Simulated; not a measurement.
# Ca2C2O6, r2SCAN: a self-consistent calculation at fixed positions

Program: an electronic-structure code (development build), plane waves with its own PAW datasets. The cell matches entry 9000966 of the Crystallography Open Database, at 1.022 times its volume per atom.

## Input

Lengths are in Å, energies in eV and positions fractional. Keys for the starting density, mixing and convergence are left out.

```yaml
crystal:
  lattice:
    - [2.51028089, 1.4493145, 5.74886559]
    - [-2.51028089, 1.4493145, 5.74886559]
    - [0.0, -2.89861893, 5.74886559]
  atoms:
    - { symbol: Ca, position: [0.0, 0.0, 0.0] }
    - { symbol: Ca, position: [0.5, 0.5, 0.5] }
    - { symbol: C, position: [0.25, 0.25, 0.25] }
    - { symbol: C, position: [0.75, 0.75, 0.75] }
    - { symbol: O, position: [0.5062, 0.9938, 0.25] }
    - { symbol: O, position: [0.25, 0.5062, 0.9938] }
    - { symbol: O, position: [0.9938, 0.25, 0.5062] }
    - { symbol: O, position: [0.4938, 0.0062, 0.75] }
    - { symbol: O, position: [0.75, 0.4938, 0.0062] }
    - { symbol: O, position: [0.0062, 0.75, 0.4938] }
kpoints:
  mp_grid: { grid: [4, 4, 4], shift: [0.5, 0.5, 0.5] }
magnetization:
  spin_polarized: false
scf:
  occupations: { method: gaussian, width: 0.0289 }
  lower_state_search: "off"
hamiltonian:
  pseudopotentials: { kind: paw }
  xc: r2scan
basis:
  ecutwfc: 500
```

## Result

- Free energy: -7566.9010 eV per cell, -756.6901 eV per atom (its zero depends on the PAW datasets)
- Energy extrapolated to zero smearing: -7566.9010 eV per cell
- Valence electrons: 64
- k-points at the start of the run: 10
- Spin: not polarised

Electrons near each atom are the smooth valence density's integral over a sphere (radii in Å: Ca 1.40, C 1.06, O 0.95). The spheres may overlap, only waves up to 11 Å⁻¹ are summed, and the values aren't ionic charges.

| Atom | Electrons |
|---|---|
| Ca 1 | 8.47 |
| Ca 2 | 8.47 |
| C 3 | 5.95 |
| C 4 | 5.95 |
| O 5 | 6.00 |
| O 6 | 6.00 |
| O 7 | 6.00 |
| O 8 | 6.00 |
| O 9 | 6.00 |
| O 10 | 6.00 |

Long-wave Fourier components of the smooth valence density, as its integral over the cell times exp(-iG·r), in electrons:

| h k l | d, Å | Re | Im |
|---|---|---|---|
| 0 1 1 | 3.882 | -0.96 | 0.00 |
| 1 1 0 | 3.882 | -0.96 | 0.00 |
| 1 0 1 | 3.882 | -0.96 | 0.00 |
| 1 2 1 | 3.062 | 23.8 | 0.00 |
| 1 1 2 | 3.062 | 23.8 | 0.00 |
| 2 1 1 | 3.062 | 23.8 | 0.00 |
| 2 2 2 | 2.874 | -19.5 | 0.00 |
| 1 -1 0 | 2.510 | 4.09 | 0.00 |
| 0 1 -1 | 2.510 | 4.09 | 0.00 |
| 1 0 -1 | 2.510 | 4.09 | 0.00 |
| 0 2 1 | 2.300 | 15.1 | 0.00 |
| 1 2 0 | 2.300 | -15.1 | 0.00 |
| 0 1 2 | 2.300 | -15.1 | 0.00 |
| 1 0 2 | 2.300 | 15.1 | 0.00 |

This state isn't known to be the ground state.
